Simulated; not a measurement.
# As4Er2Ni8, r2SCAN: a self-consistent calculation at fixed positions

Program: an electronic-structure code (development build), plane waves with its own PAW datasets. The cell is a slab in vacuum. It was generated, and needn't be a real material.

## Input

Lengths are in Å, energies in eV and positions fractional. Keys for the starting density, mixing and convergence are left out.

```yaml
crystal:
  lattice:
    - [7.230663, 0.0, 0.0]
    - [-0.001776, 3.766187, 0.0]
    - [0.0, 0.0, 17.98708]
  atoms:
    - { symbol: As, position: [0.79091, 0.99089, 0.038006] }
    - { symbol: As, position: [0.713379, 0.481537, 0.233125] }
    - { symbol: As, position: [0.202961, 0.989987, 0.270287] }
    - { symbol: As, position: [0.279587, 0.502294, 0.063988] }
    - { symbol: Er, position: [0.986133, 0.506289, 0.353706] }
    - { symbol: Er, position: [0.51843, 0.956907, 0.147412] }
    - { symbol: Ni, position: [0.074017, 0.988615, 0.099005] }
    - { symbol: Ni, position: [0.849538, 0.492586, 0.114692] }
    - { symbol: Ni, position: [0.887668, 0.997788, 0.211984] }
    - { symbol: Ni, position: [0.141094, 0.49801, 0.191527] }
    - { symbol: Ni, position: [0.399864, 0.541272, 0.299057] }
    - { symbol: Ni, position: [0.638939, 0.974133, 0.314645] }
    - { symbol: Ni, position: [0.580912, 0.477307, 0.00351] }
    - { symbol: Ni, position: [0.333658, 0.020505, 0.380318] }
kpoints:
  mp_grid: { grid: [3, 5, 1], shift: [0.5, 0.0, 0.0] }
magnetization:
  spin_polarized: false
scf:
  occupations: { method: fermi_dirac }
  lower_state_search: standard
hamiltonian:
  pseudopotentials: { kind: paw }
  xc: r2scan
basis:
  ecutwfc: 500
```

## Result

- Free energy: -90415.2349 eV per cell, -6458.2311 eV per atom (its zero depends on the PAW datasets)
- Energy extrapolated to zero smearing: -90414.7035 eV per cell
- Valence electrons: 248
- k-points at the start of the run: 8
- Spin: not polarised

Electrons near each atom are the smooth valence density's integral over a sphere (radii in Å: As 1.40, Er 1.40, Ni 1.38). The spheres may overlap, only waves up to 11 Å⁻¹ are summed, and the values aren't ionic charges.

| Atom | Electrons |
|---|---|
| As 1 | 14.28 |
| As 2 | 14.62 |
| As 3 | 14.59 |
| As 4 | 14.14 |
| Er 5 | 19.98 |
| Er 6 | 20.08 |
| Ni 7 | 17.85 |
| Ni 8 | 17.97 |
| Ni 9 | 18.07 |
| Ni 10 | 17.84 |
| Ni 11 | 17.84 |
| Ni 12 | 17.62 |
| Ni 13 | 17.35 |
| Ni 14 | 17.61 |

Long-wave Fourier components of the smooth valence density, as the integral over the cell of the density times exp(-iG·r), in electrons:

| h k l | d, Å | Re | Im |
|---|---|---|---|
| 0 0 1 | 17.987 | 58.5 | -175 |
| 0 0 2 | 8.993 | -44.6 | -30.2 |
| 1 0 0 | 7.231 | 2.59 | 4.60 |
| 1 0 1 | 6.709 | 0.11 | 13.5 |
| 1 0 -1 | 6.709 | 6.08 | 31.9 |
| 0 0 3 | 5.996 | 31.8 | -18.1 |
| 1 0 2 | 5.635 | 7.66 | -14.5 |
| 1 0 -2 | 5.635 | -25.6 | 27.5 |
| 1 0 3 | 4.615 | -37.3 | -13.1 |
| 1 0 -3 | 4.615 | -18.0 | 9.09 |
| 0 0 4 | 4.497 | -14.4 | -38.1 |
| 1 0 4 | 3.819 | -22.9 | 28.7 |
| 1 0 -4 | 3.819 | -14.3 | 9.85 |
| 0 1 0 | 3.766 | -0.16 | 7.96 |

This state isn't known to be the ground state. Spin polarisation was switched off, and a magnetic state may lie much lower.
